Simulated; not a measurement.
# Zn2Al4O8, PBE: a self-consistent calculation at fixed positions

Program: an electronic-structure code (development build), plane waves with its own PAW datasets. The cell is a slab in vacuum. It was generated, and needn't be a real material.

## Input

Lengths are in Å, energies in eV and positions fractional. Keys for the starting density, mixing and convergence are left out.

```yaml
crystal:
  lattice:
    - [5.81461, 0.0, 0.0]
    - [2.916129, -5.04074, 0.0]
    - [0.0, 0.0, 18.40687791]
  atoms:
    - { symbol: Zn, position: [0.185948, 0.189795, 0.41903696] }
    - { symbol: Zn, position: [0.193063, 0.181777, 0.6121604] }
    - { symbol: Al, position: [0.692467, 0.677178, 0.51674203] }
    - { symbol: Al, position: [0.685996, 0.19223, 0.51623182] }
    - { symbol: Al, position: [0.528389, 0.520709, 0.3878396] }
    - { symbol: Al, position: [0.181769, 0.691386, 0.51659901] }
    - { symbol: O, position: [0.365122, 0.37597, 0.45602577] }
    - { symbol: O, position: [0.009025, 0.556519, 0.57742052] }
    - { symbol: O, position: [0.519617, 0.522208, 0.57173512] }
    - { symbol: O, position: [0.558365, 0.002262, 0.57794037] }
    - { symbol: O, position: [0.373179, 0.819682, 0.45462129] }
    - { symbol: O, position: [0.003036, 0.00843, 0.57493778] }
    - { symbol: O, position: [0.822776, 0.367574, 0.45555011] }
    - { symbol: O, position: [0.850743, 0.857369, 0.46217236] }
kpoints:
  mp_grid: { grid: [4, 4, 1], shift: [0.0, 0.0, 0.0] }
magnetization:
  spin_polarized: false
scf:
  occupations: { method: fermi_dirac }
hamiltonian:
  pseudopotentials: { kind: paw }
  xc: pbe
basis:
  ecutwfc: 420
```

## Result

- Free energy: -13333.9599 eV per cell, -952.4257 eV per atom (its zero depends on the PAW datasets)
- Energy extrapolated to zero smearing: -13333.8306 eV per cell
- Valence electrons: 84
- k-points at the start of the run: 10
- Spin: not polarised

Electrons near each atom are the smooth valence density's integral over a sphere (radii in Å: Zn 1.40, Al 1.40, O 0.95). The spheres may overlap, only waves up to 11 Å⁻¹ are summed, and the values aren't ionic charges.

| Atom | Electrons |
|---|---|
| Zn 1 | 11.46 |
| Zn 2 | 11.44 |
| Al 3 | 3.34 |
| Al 4 | 3.43 |
| Al 5 | 2.43 |
| Al 6 | 3.45 |
| O 7 | 5.77 |
| O 8 | 5.65 |
| O 9 | 5.71 |
| O 10 | 5.62 |
| O 11 | 5.77 |
| O 12 | 5.66 |
| O 13 | 5.80 |
| O 14 | 5.74 |

Long-wave Fourier components of the smooth valence density, as its integral over the cell times exp(-iG·r), in electrons:

| h k l | d, Å | Re | Im |
|---|---|---|---|
| 0 0 1 | 18.407 | -74.3 | 5.63 |
| 0 0 2 | 9.203 | 49.3 | -7.90 |
| 0 0 3 | 6.136 | -18.5 | 4.78 |
| 0 1 0 | 5.041 | 4.34 | -13.2 |
| 1 1 0 | 5.041 | -8.87 | -10.5 |
| 1 0 0 | 5.033 | 4.14 | -13.3 |
| 0 1 1 | 4.862 | -2.78 | 12.8 |
| 0 1 -1 | 4.862 | -3.81 | 7.59 |
| 1 1 1 | 4.862 | 6.22 | 5.65 |
| 1 1 -1 | 4.862 | 7.24 | 10.6 |
| 1 0 1 | 4.855 | -2.49 | 12.4 |
| 1 0 -1 | 4.855 | -3.98 | 8.21 |
| 0 0 4 | 4.602 | -8.30 | 3.18 |
| 0 1 2 | 4.421 | 0.88 | -6.13 |

This state isn't known to be the ground state.
